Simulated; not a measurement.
# Pb3Yb, r2SCAN: a self-consistent calculation at fixed positions

Program: an electronic-structure code (development build), plane waves with its own PAW datasets. The cell is strained, with displaced atoms. It was generated, and needn't be a real material.

## Input

Lengths are in Å, energies in eV and positions fractional. Keys for the starting density, mixing and convergence are left out.

```yaml
crystal:
  lattice:
    - [4.796813, 0.032837, 0.076626]
    - [0.032837, 4.870964, 0.003961]
    - [0.076626, 0.003961, 4.888977]
  atoms:
    - { symbol: Pb, position: [0.934052, 0.473109, 0.517695] }
    - { symbol: Pb, position: [0.506865, 0.956882, 0.506668] }
    - { symbol: Pb, position: [0.459394, 0.52393, 0.933411] }
    - { symbol: Yb, position: [0.108018, 0.107177, 0.977492] }
kpoints:
  mp_grid: { grid: [4, 4, 4], shift: [0.0, 0.0, 0.0] }
magnetization:
  spin_polarized: false
scf:
  occupations: { method: tetrahedron }
hamiltonian:
  pseudopotentials: { kind: paw }
  xc: r2scan
basis:
  ecutwfc: 500
```

## Result

- Free energy: -49568.4914 eV per cell, -12392.1229 eV per atom (its zero depends on the PAW datasets)
- Valence electrons: 66
- k-points at the start of the run: 36
- Spin: not polarised

Electrons near each atom are the smooth valence density's integral over a sphere (radii in Å: Pb 1.40, Yb 1.40). The spheres may overlap, only waves up to 11 Å⁻¹ are summed, and the values aren't ionic charges.

| Atom | Electrons |
|---|---|
| Pb 1 | 12.13 |
| Pb 2 | 12.12 |
| Pb 3 | 12.21 |
| Yb 4 | 22.16 |

Long-wave Fourier components of the smooth valence density, as its integral over the cell times exp(-iG·r), in electrons:

| h k l | d, Å | Re | Im |
|---|---|---|---|
| 0 0 1 | 4.887 | 8.44 | 8.89 |
| 0 1 0 | 4.871 | 4.92 | -9.99 |
| 1 0 0 | 4.795 | 4.45 | -10.6 |
| 1 0 1 | 3.478 | 8.88 | -17.8 |
| 0 1 1 | 3.452 | 7.18 | -12.7 |
| 0 1 -1 | 3.448 | 4.88 | -8.59 |
| 1 1 0 | 3.440 | -3.28 | -23.0 |
| 1 -1 0 | 3.394 | 9.07 | 3.80 |
| 1 0 -1 | 3.370 | 4.66 | -15.7 |
| 1 1 1 | 2.845 | 24.9 | -6.88 |
| 1 -1 1 | 2.816 | 33.9 | 5.77 |
| 1 1 -1 | 2.782 | 19.6 | -11.5 |
| 1 -1 -1 | 2.760 | 35.2 | -1.82 |
| 0 0 2 | 2.444 | 29.1 | 6.67 |

This state isn't known to be the ground state.
